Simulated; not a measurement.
# Ni2Se4, a composed functional: a self-consistent calculation at fixed positions

Program: an electronic-structure code (development build), plane waves with its own PAW datasets. The cell is a known structure type with other elements put in, at an estimated volume. It was generated, and needn't be a real material.

## Input

Lengths are in Å, energies in eV and positions fractional. Keys for the starting density, mixing and convergence are left out.

```yaml
crystal:
  lattice:
    - [4.84757791, 0.0, 0.0]
    - [0.0, 5.83344065, 0.0]
    - [0.0, 0.0, 3.61419031]
  atoms:
    - { symbol: Ni, position: [0.0, 0.0, 0.0], spin: 2.0 }
    - { symbol: Ni, position: [0.5, 0.5, 0.5], spin: 2.0 }
    - { symbol: Se, position: [0.2135, 0.3692, 0.0], spin: 0.0 }
    - { symbol: Se, position: [0.7865, 0.6308, 0.0], spin: 0.0 }
    - { symbol: Se, position: [0.7135, 0.1308, 0.5], spin: 0.0 }
    - { symbol: Se, position: [0.2865, 0.8692, 0.5], spin: 0.0 }
kpoints:
  mp_grid: { grid: [4, 3, 5], shift: [0, 0, 0] }
magnetization:
  spin_polarized: true
scf:
  occupations: { method: fermi_dirac }
hamiltonian:
  pseudopotentials: { kind: paw }
  xc:
    exchange: pbe
    correlation: pbe
    exx: { coeff: 0.499, omega: 0.231 }
basis:
  ecutwfc: 420
```

## Result

- Free energy: -33564.4587 eV per cell, -5594.0764 eV per atom (its zero depends on the PAW datasets)
- Energy extrapolated to zero smearing: -33564.4580 eV per cell
- Valence electrons: 100
- k-points at the start of the run: 18
- Spin: collinear
- Total spin moment of the cell: about 4.0 μB

Electrons near each atom are the smooth valence density's integral over a sphere (radii in Å: Ni 1.38, Se 1.40). The spheres may overlap, only waves up to 11 Å⁻¹ are summed, and the values aren't ionic charges. The spin moments are the program's own, from other spheres that don't overlap.

| Atom | Electrons | Spin moment, μB |
|---|---|---|
| Ni 1 | 17.84 | 1.62 |
| Ni 2 | 17.84 | 1.62 |
| Se 3 | 15.19 | 0.13 |
| Se 4 | 15.19 | 0.13 |
| Se 5 | 15.19 | 0.13 |
| Se 6 | 15.19 | 0.13 |

Long-wave Fourier components of the smooth valence density, as its integral over the cell times exp(-iG·r), in electrons:

| h k l | d, Å | Re | Im |
|---|---|---|---|
| 1 1 0 | 3.728 | 22.0 | 0.00 |
| 1 -1 0 | 3.728 | 22.0 | 0.00 |
| 0 1 1 | 3.072 | -2.60 | 0.00 |
| 0 1 -1 | 3.072 | -2.60 | 0.00 |
| 0 2 0 | 2.917 | 23.6 | 0.00 |
| 1 0 1 | 2.897 | 36.3 | 0.00 |
| 1 0 -1 | 2.897 | 36.3 | 0.00 |
| 1 1 1 | 2.595 | -27.9 | 0.00 |
| 1 1 -1 | 2.595 | -27.9 | 0.00 |
| 1 -1 1 | 2.595 | 27.9 | 0.00 |
| 1 -1 -1 | 2.595 | 27.9 | 0.00 |
| 1 2 0 | 2.499 | 37.1 | 0.00 |
| 1 -2 0 | 2.499 | -37.1 | 0.00 |
| 2 0 0 | 2.424 | -9.64 | 0.00 |

This state isn't known to be the ground state.
